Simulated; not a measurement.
# ErO3, BLYP: a self-consistent calculation at fixed positions

Program: an electronic-structure code (development build), plane waves with its own PAW datasets. The system is an isolated atom, molecule or cluster in a periodic box.

## Input

Lengths are in Å, energies in eV and positions fractional. Keys for the starting density, mixing and convergence are left out.

```yaml
crystal:
  lattice:
    - [13.313104, 0.0, 0.0]
    - [0.0, 13.313104, 0.0]
    - [0.0, 0.0, 13.313104]
  atoms:
    - { symbol: Er, position: [0.5, 0.5, 0.5], spin: 3 }
    - { symbol: O, position: [0.67478289, 0.5, 0.5] }
    - { symbol: O, position: [0.412608555, 0.651366423, 0.5] }
    - { symbol: O, position: [0.412608555, 0.348633577, 0.5] }
kpoints:
  mp_grid: { grid: [1, 1, 1], shift: [0.0, 0.0, 0.0] }
magnetization:
  spin_polarized: true
scf:
  occupations: { method: fermi_dirac, width: 0.0164 }
hamiltonian:
  pseudopotentials: { kind: paw }
  xc: blyp
basis:
  ecutwfc: 420
```

## Result

- Free energy: -13810.9712 eV per cell, -3452.7428 eV per atom (its zero depends on the PAW datasets)
- Energy extrapolated to zero smearing: -13810.9712 eV per cell
- Valence electrons: 40
- k-points at the start of the run: 1 (the crystal's symmetry wasn't imposed)
- Spin: collinear
- Total spin moment of the cell: about 6.0 μB

Electrons near each atom are the smooth valence density's integral over a sphere (radii in Å: Er 1.40, O 0.95). The spheres may overlap, only waves up to 11 Å⁻¹ are summed, and the values aren't ionic charges. The spin moments are the program's own, from other spheres that don't overlap.

| Atom | Electrons | Spin moment, μB |
|---|---|---|
| Er 1 | 19.77 | 2.67 |
| O 2 | 5.28 | 0.98 |
| O 3 | 5.28 | 0.99 |
| O 4 | 5.28 | 0.99 |

Long-wave Fourier components of the smooth valence density, as its integral over the cell times exp(-iG·r), in electrons:

| h k l | d, Å | Re | Im |
|---|---|---|---|
| 0 0 1 | 13.313 | -39.2 | 0.00 |
| 0 1 0 | 13.313 | -33.9 | 0.00 |
| 1 0 0 | 13.313 | -33.9 | -0.98 |
| 0 1 1 | 9.414 | 33.2 | 0.00 |
| 0 1 -1 | 9.414 | 33.2 | 0.00 |
| 1 0 1 | 9.414 | 33.2 | 0.95 |
| 1 0 -1 | 9.414 | 33.2 | 0.96 |
| 1 1 0 | 9.414 | 28.7 | -1.79 |
| 1 -1 0 | 9.414 | 28.7 | -1.79 |
| 1 1 1 | 7.686 | -28.2 | 1.74 |
| 1 1 -1 | 7.686 | -28.2 | 1.74 |
| 1 -1 1 | 7.686 | -28.2 | 1.74 |
| 1 -1 -1 | 7.686 | -28.2 | 1.74 |
| 0 0 2 | 6.657 | 36.8 | 0.00 |

This state isn't known to be the ground state.
